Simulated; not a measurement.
# As2Cu2Cd, a composed functional: a self-consistent calculation at fixed positions

Program: an electronic-structure code (development build), plane waves with its own PAW datasets. The cell is a known structure type with other elements put in, then strained and with its atoms displaced. It was generated, and needn't be a real material.

## Input

Lengths are in Å, energies in eV and positions fractional. Keys for the starting density, mixing and convergence are left out.

```yaml
crystal:
  lattice:
    - [2.044936, 3.544644, -0.044628]
    - [-2.026547, 3.534028, -0.064593]
    - [0.032064, -0.101272, 6.557362]
  atoms:
    - { symbol: As, position: [0.340429, 0.387156, 0.276214] }
    - { symbol: As, position: [0.646905, 0.673554, 0.72102] }
    - { symbol: Cu, position: [0.299712, 0.368719, 0.617851] }
    - { symbol: Cu, position: [0.677661, 0.715216, 0.304387] }
    - { symbol: Cd, position: [0.033839, 0.925604, 0.012375] }
kpoints:
  mp_grid: { grid: [3, 3, 2], shift: [0, 0, 0] }
magnetization:
  spin_polarized: false
scf:
  occupations: { method: fermi_dirac, width: 0.0128 }
hamiltonian:
  pseudopotentials: { kind: paw }
  xc:
    exchange: pbe
    correlation: pbe
    exx: [{ coeff: 0.246, omega: 1.17 }, { coeff: 0.135 }]
basis:
  ecutwfc: 420
```

## Result

The hybrid ran on the mesh above. Its free energy and density were then corrected to a 5×5×3 mesh, by adding the change that a PBE run showed between the two meshes.

- Free energy: -31219.0991 eV per cell, -6243.8198 eV per atom (its zero depends on the PAW datasets)
- Valence electrons: 88
- k-points at the start of the run: 10
- Spin: not polarised

Electrons near each atom are the smooth valence density's integral over a sphere (radii in Å: As 1.40, Cu 1.40, Cd 1.40). The spheres may overlap, only waves up to 11 Å⁻¹ are summed, and the values aren't ionic charges.

| Atom | Electrons |
|---|---|
| As 1 | 14.31 |
| As 2 | 13.99 |
| Cu 3 | 18.73 |
| Cu 4 | 18.71 |
| Cd 5 | 18.65 |

Long-wave Fourier components of the smooth valence density, as its integral over the cell times exp(-iG·r), in electrons:

| h k l | d, Å | Re | Im |
|---|---|---|---|
| 0 0 1 | 6.555 | -5.77 | -6.21 |
| 1 1 0 | 3.538 | -11.8 | 8.58 |
| 1 0 0 | 3.537 | -9.76 | -4.47 |
| 0 1 0 | 3.521 | -14.2 | 13.0 |
| 0 0 2 | 3.277 | -16.3 | -8.08 |
| 1 1 -1 | 3.155 | 21.6 | -5.06 |
| 0 1 -1 | 3.133 | 17.0 | 10.6 |
| 1 0 -1 | 3.122 | 15.7 | 1.60 |
| 1 0 1 | 3.104 | 26.1 | 4.37 |
| 1 1 1 | 3.074 | 25.3 | -0.87 |
| 0 1 1 | 3.071 | 28.6 | 7.14 |
| 1 1 -2 | 2.442 | 11.4 | 10.3 |
| 0 1 -2 | 2.428 | 33.5 | -12.3 |
| 1 0 -2 | 2.412 | 39.4 | -11.1 |

This state isn't known to be the ground state.
